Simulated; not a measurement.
# H2Hf, r2SCAN with spin-orbit coupling: a self-consistent calculation at fixed positions

Program: an electronic-structure code (development build), plane waves with its own PAW datasets. The cell is strained, with displaced atoms. It was generated, and needn't be a real material.

## Input

Lengths are in Å, energies in eV and positions fractional. Keys for the starting density, mixing and convergence are left out.

```yaml
crystal:
  lattice:
    - [-1.753818, 1.790789, 2.245668]
    - [1.739656, -1.715022, 2.173947]
    - [1.730359, 1.691562, -2.185242]
  atoms:
    - { symbol: H, position: [0.764868, 0.208338, 0.53292] }
    - { symbol: H, position: [0.214574, 0.786776, 0.541833] }
    - { symbol: Hf, position: [0.03857, 0.006615, 0.030163] }
kpoints:
  mp_grid: { grid: [6, 7, 7], shift: [0.0, 0.0, 0.0] }
magnetization:
  noncollinear: true
  spin_orbit: true
scf:
  occupations: { method: gaussian, width: 0.0109 }
hamiltonian:
  pseudopotentials: { kind: paw_fr }
  xc: r2scan
basis:
  ecutwfc: 500
```

## Result

- Free energy: -15740.7202 eV per cell, -5246.9067 eV per atom (its zero depends on the PAW datasets)
- Energy extrapolated to zero smearing: -15740.7202 eV per cell
- Valence electrons: 28
- k-points at the start of the run: 148
- Spin: spinor wavefunctions, with every site's spin moment under 0.01 μB

Electrons near each atom are the smooth valence density's integral over a sphere (radii in Å: H 0.66, Hf 1.40). The spheres may overlap, only waves up to 11 Å⁻¹ are summed, and the values aren't ionic charges.

| Atom | Electrons |
|---|---|
| H 1 | 0.75 |
| H 2 | 0.77 |
| Hf 3 | 24.13 |

Long-wave Fourier components of the smooth valence density, as its integral over the cell times exp(-iG·r), in electrons:

| h k l | d, Å | Re | Im |
|---|---|---|---|
| 1 0 0 | 2.781 | 16.2 | -3.96 |
| 1 0 -1 | 2.737 | 16.0 | -0.95 |
| 0 1 0 | 2.721 | 16.5 | -0.65 |
| 0 1 -1 | 2.689 | 15.5 | 2.29 |
| 1 -1 0 | 2.474 | 13.7 | -3.07 |
| 0 0 1 | 2.441 | 13.5 | -2.52 |
| 1 1 -1 | 2.209 | 12.5 | -1.63 |
| 1 -1 1 | 1.740 | 10.0 | -3.96 |
| 1 -1 -1 | 1.735 | 10.7 | 0.11 |
| 2 0 -1 | 1.672 | 9.76 | -2.50 |
| 1 1 0 | 1.654 | 9.74 | -2.58 |
| 0 2 -1 | 1.625 | 9.63 | 1.12 |
| 1 1 -2 | 1.622 | 9.61 | 1.24 |
| 2 -1 0 | 1.490 | 6.70 | -3.35 |

This state isn't known to be the ground state.
